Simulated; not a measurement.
# GeCa, r2SCAN: a self-consistent calculation at fixed positions

Program: an electronic-structure code (development build), plane waves with its own PAW datasets. The system is an isolated atom, molecule or cluster in a periodic box.

## Input

Lengths are in Å, energies in eV and positions fractional. Keys for the starting density, mixing and convergence are left out.

```yaml
crystal:
  lattice:
    - [9.349226, 0.0, 0.0]
    - [0.0, 10.694475, 0.0]
    - [0.0, 0.0, 13.069353]
  atoms:
    - { symbol: Ge, position: [0.569596, 0.450406, 0.153712] }
    - { symbol: Ca, position: [0.599291, 0.546507, 0.378594] }
kpoints:
  mp_grid: { grid: [1, 1, 1], shift: [0.0, 0.0, 0.0] }
magnetization:
  spin_polarized: false
scf:
  occupations: { method: fermi_dirac, width: 0.0166 }
  lower_state_search: "off"
hamiltonian:
  pseudopotentials: { kind: paw }
  xc: r2scan
basis:
  ecutwfc: 500
```

## Result

- Free energy: -6119.2652 eV per cell, -3059.6326 eV per atom (its zero depends on the PAW datasets)
- Energy extrapolated to zero smearing: -6119.2422 eV per cell
- Valence electrons: 24
- k-points at the start of the run: 1
- Spin: not polarised

Electrons near each atom are the smooth valence density's integral over a sphere (radii in Å: Ge 1.40, Ca 1.40). The spheres may overlap, only waves up to 11 Å⁻¹ are summed, and the values aren't ionic charges.

| Atom | Electrons |
|---|---|
| Ge 1 | 12.42 |
| Ca 2 | 8.27 |

Long-wave Fourier components of the smooth valence density, as its integral over the cell times exp(-iG·r), in electrons:

| h k l | d, Å | Re | Im |
|---|---|---|---|
| 0 0 1 | 13.069 | 1.30 | -17.9 |
| 0 1 0 | 10.694 | -21.7 | -1.62 |
| 1 0 0 | 9.349 | -19.5 | 10.9 |
| 0 1 1 | 8.277 | -2.91 | 12.2 |
| 0 1 -1 | 8.277 | 0.44 | -20.3 |
| 1 0 1 | 7.604 | 6.28 | 14.3 |
| 1 0 -1 | 7.604 | -9.85 | -15.1 |
| 1 1 0 | 7.039 | 18.0 | -8.29 |
| 1 -1 0 | 7.039 | 17.5 | -11.6 |
| 0 0 2 | 6.535 | -4.46 | -3.84 |
| 1 1 1 | 6.197 | -2.20 | -10.2 |
| 1 1 -1 | 6.197 | 9.32 | 17.5 |
| 1 -1 1 | 6.197 | -9.21 | -16.0 |
| 1 -1 -1 | 6.197 | 8.73 | 10.0 |

This state isn't known to be the ground state.
